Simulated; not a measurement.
# Ni2Se2, LDA with spin-orbit coupling: a self-consistent calculation at fixed positions

Program: an electronic-structure code (development build), plane waves with its own PAW datasets. The cell is a known structure type with other elements put in, at an estimated volume. It was generated, and needn't be a real material.

## Input

Lengths are in Å, energies in eV and positions fractional. Keys for the starting density, mixing and convergence are left out.

```yaml
crystal:
  lattice:
    - [2.653789, 2.653789, 5.307578]
    - [-2.653789, 2.653789, 0.0]
    - [2.653789, 2.653789, 0.0]
  atoms:
    - { symbol: Ni, position: [0.0, 0.0, 0.0], spin: 2, spin_axis: [0.70711, 0.70711, 0.0] }
    - { symbol: Ni, position: [0.5, 0.5, 0.0], spin: 2, spin_axis: [0.70711, 0.70711, 0.0] }
    - { symbol: Se, position: [0.0, 0.5, 0.5] }
    - { symbol: Se, position: [0.5, 0.0, 0.5] }
kpoints:
  mp_grid: { grid: [4, 5, 6], shift: [0.0, 0.5, 0.5] }
magnetization:
  noncollinear: true
  spin_orbit: true
scf:
  occupations: { method: fermi_dirac }
hamiltonian:
  pseudopotentials: { kind: paw_fr }
  xc: lda
basis:
  ecutwfc: 420
```

## Result

- Free energy: -22313.5604 eV per cell, -5578.3901 eV per atom (its zero depends on the PAW datasets)
- Energy extrapolated to zero smearing: -22313.4911 eV per cell
- Valence electrons: 68
- k-points at the start of the run: 36
- Spin: spinor wavefunctions, with every site's spin moment under 0.01 μB

Electrons near each atom are the smooth valence density's integral over a sphere (radii in Å: Ni 1.38, Se 1.40). The spheres may overlap, only waves up to 11 Å⁻¹ are summed, and the values aren't ionic charges.

| Atom | Electrons |
|---|---|
| Ni 1 | 17.33 |
| Ni 2 | 17.33 |
| Se 3 | 14.93 |
| Se 4 | 14.93 |

Long-wave Fourier components of the smooth valence density, as the integral over the cell of the density times exp(-iG·r), in electrons:

| h k l | d, Å | Re | Im |
|---|---|---|---|
| 0 0 1 | 3.064 | 5.47 | 0.00 |
| 1 1 0 | 3.064 | 5.47 | 0.00 |
| 1 -1 0 | 3.064 | 5.47 | 0.00 |
| 2 0 1 | 3.064 | 5.47 | 0.00 |
| 1 1 1 | 2.654 | 45.3 | 0.00 |
| 1 -1 1 | 2.654 | 45.3 | 0.00 |
| 2 0 0 | 2.654 | 45.3 | 0.00 |
| 0 2 0 | 1.877 | 34.5 | 0.00 |
| 1 1 -1 | 1.877 | 34.5 | 0.00 |
| 1 -1 -1 | 1.877 | 34.5 | 0.00 |
| 2 0 2 | 1.877 | 34.5 | 0.00 |
| 3 1 1 | 1.877 | 34.5 | 0.00 |
| 3 -1 1 | 1.877 | 34.5 | 0.00 |
| 0 2 1 | 1.600 | 4.77 | 0.00 |

This state isn't known to be the ground state.
